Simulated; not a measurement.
# Ge8Mo4, a composed functional: a self-consistent calculation at fixed positions

Program: an electronic-structure code (development build), plane waves with its own PAW datasets. The cell is a crystal's, with a point defect. It was generated, and needn't be a real material.

## Input

Lengths are in Å, energies in eV and positions fractional. Keys for the starting density, mixing and convergence are left out.

```yaml
crystal:
  lattice:
    - [6.468507, 0.034073, -0.000302]
    - [0.018538, 3.542379, -0.001421]
    - [-0.000408, -0.003533, 8.816666]
  atoms:
    - { symbol: Ge, position: [0.867054, 0.206539, 0.041197] }
    - { symbol: Mo, position: [0.642499, 0.760141, 0.546638] }
    - { symbol: Ge, position: [0.351103, 0.251352, 0.452849] }
    - { symbol: Ge, position: [0.127251, 0.722488, 0.971732] }
    - { symbol: Ge, position: [0.230253, 0.214692, 0.16301] }
    - { symbol: Mo, position: [0.237571, 0.744343, 0.671992] }
    - { symbol: Mo, position: [0.749562, 0.2354, 0.320148] }
    - { symbol: Mo, position: [0.755261, 0.775146, 0.833406] }
    - { symbol: Ge, position: [0.951108, 0.250835, 0.64307] }
    - { symbol: Ge, position: [0.567583, 0.75078, 0.135903] }
    - { symbol: Ge, position: [0.437202, 0.255404, 0.876586] }
    - { symbol: Ge, position: [0.061548, 0.763806, 0.372531] }
kpoints:
  mp_grid: { grid: [3, 5, 2], shift: [0.5, 0.5, 0.0] }
magnetization:
  spin_polarized: false
scf:
  occupations: { method: fermi_dirac }
  lower_state_search: "off"
hamiltonian:
  pseudopotentials: { kind: paw }
  xc: { exchange: { slater: 0.29, pbe: 0.71 }, correlation: lyp }
basis:
  ecutwfc: 420
```

## Result

- Free energy: -53718.3825 eV per cell, -4476.5319 eV per atom (its zero depends on the PAW datasets)
- Energy extrapolated to zero smearing: -53718.2503 eV per cell
- Valence electrons: 168
- k-points at the start of the run: 16
- Spin: not polarised

Electrons near each atom are the smooth valence density's integral over a sphere (radii in Å: Ge 1.40, Mo 1.40). The spheres may overlap, only waves up to 11 Å⁻¹ are summed, and the values aren't ionic charges.

| Atom | Electrons |
|---|---|
| Ge 1 | 13.42 |
| Mo 2 | 12.68 |
| Ge 3 | 13.20 |
| Ge 4 | 13.28 |
| Ge 5 | 13.10 |
| Mo 6 | 12.63 |
| Mo 7 | 12.73 |
| Mo 8 | 12.70 |
| Ge 9 | 13.19 |
| Ge 10 | 13.01 |
| Ge 11 | 12.96 |
| Ge 12 | 13.06 |

Long-wave Fourier components of the smooth valence density, as its integral over the cell times exp(-iG·r), in electrons:

| h k l | d, Å | Re | Im |
|---|---|---|---|
| 0 0 1 | 8.817 | 3.23 | -1.43 |
| 1 0 0 | 6.468 | 5.68 | -1.40 |
| 1 0 -1 | 5.215 | 0.68 | 0.99 |
| 1 0 1 | 5.215 | -0.39 | 2.59 |
| 0 0 2 | 4.408 | 11.8 | -2.42 |
| 1 0 -2 | 3.643 | 1.69 | -0.17 |
| 1 0 2 | 3.643 | -0.63 | -6.31 |
| 0 1 0 | 3.542 | 6.36 | -2.71 |
| 0 1 -1 | 3.288 | 11.8 | 2.90 |
| 0 1 1 | 3.286 | -9.10 | -4.10 |
| 2 0 0 | 3.234 | -11.5 | -3.42 |
| 1 1 0 | 3.121 | -1.17 | 4.44 |
| 1 -1 0 | 3.093 | 4.41 | 2.86 |
| 2 0 -1 | 3.036 | 12.6 | -4.14 |

This state isn't known to be the ground state.
